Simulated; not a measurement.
# O2CuCs2, PBE: a self-consistent calculation at fixed positions

Program: an electronic-structure code (development build), plane waves with its own PAW datasets. The cell is a known structure type with other elements put in, then strained and with its atoms displaced. It was generated, and needn't be a real material.

## Input

Lengths are in Å, energies in eV and positions fractional. Keys for the starting density, mixing and convergence are left out.

```yaml
crystal:
  lattice:
    - [-0.039859, 4.128615, 0.025723]
    - [4.246142, -0.039859, 0.004714]
    - [2.09528, 2.001477, -7.005718]
  atoms:
    - { symbol: O, position: [0.131287, 0.128358, 0.724465] }
    - { symbol: O, position: [0.861497, 0.864064, 0.268393] }
    - { symbol: Cu, position: [0.995585, 0.001755, 0.006956] }
    - { symbol: Cs, position: [0.333667, 0.340751, 0.315567] }
    - { symbol: Cs, position: [0.659227, 0.650864, 0.684559] }
kpoints:
  mp_grid: { grid: [5, 5, 3], shift: [0.5, 0.5, 0.5] }
magnetization:
  spin_polarized: false
scf:
  occupations: { method: fermi_dirac }
  lower_state_search: "off"
hamiltonian:
  pseudopotentials: { kind: paw }
  xc: pbe
basis:
  ecutwfc: 420
```

## Result

- Free energy: -19101.0030 eV per cell, -3820.2006 eV per atom (its zero depends on the PAW datasets)
- Energy extrapolated to zero smearing: -19100.9256 eV per cell
- Valence electrons: 49
- k-points at the start of the run: 38
- Spin: not polarised

Electrons near each atom are the smooth valence density's integral over a sphere (radii in Å: O 0.95, Cu 1.40, Cs 1.40). The spheres may overlap, only waves up to 11 Å⁻¹ are summed, and the values aren't ionic charges.

| Atom | Electrons |
|---|---|
| O 1 | 5.48 |
| O 2 | 5.53 |
| Cu 3 | 18.69 |
| Cs 4 | 6.73 |
| Cs 5 | 6.73 |

Long-wave Fourier components of the smooth valence density, as its integral over the cell times exp(-iG·r), in electrons:

| h k l | d, Å | Re | Im |
|---|---|---|---|
| 0 0 1 | 7.021 | 10.5 | -0.81 |
| 0 1 0 | 4.067 | 17.9 | -0.15 |
| 0 1 1 | 4.061 | 17.8 | -0.70 |
| 1 0 0 | 3.974 | 18.1 | 0.49 |
| 1 0 1 | 3.947 | 17.5 | -0.06 |
| 0 0 2 | 3.510 | 0.31 | -1.78 |
| 0 1 -1 | 3.148 | 13.6 | 0.64 |
| 0 1 2 | 3.141 | 13.3 | -1.83 |
| 1 0 -1 | 3.115 | 13.4 | 1.19 |
| 1 0 2 | 3.077 | 13.1 | -1.26 |
| 1 -1 0 | 2.988 | 29.4 | 0.53 |
| 1 1 1 | 2.932 | 28.9 | 0.50 |
| 1 -1 -1 | 2.757 | 10.3 | 1.19 |
| 1 -1 1 | 2.742 | 11.1 | -0.09 |

This state isn't known to be the ground state.
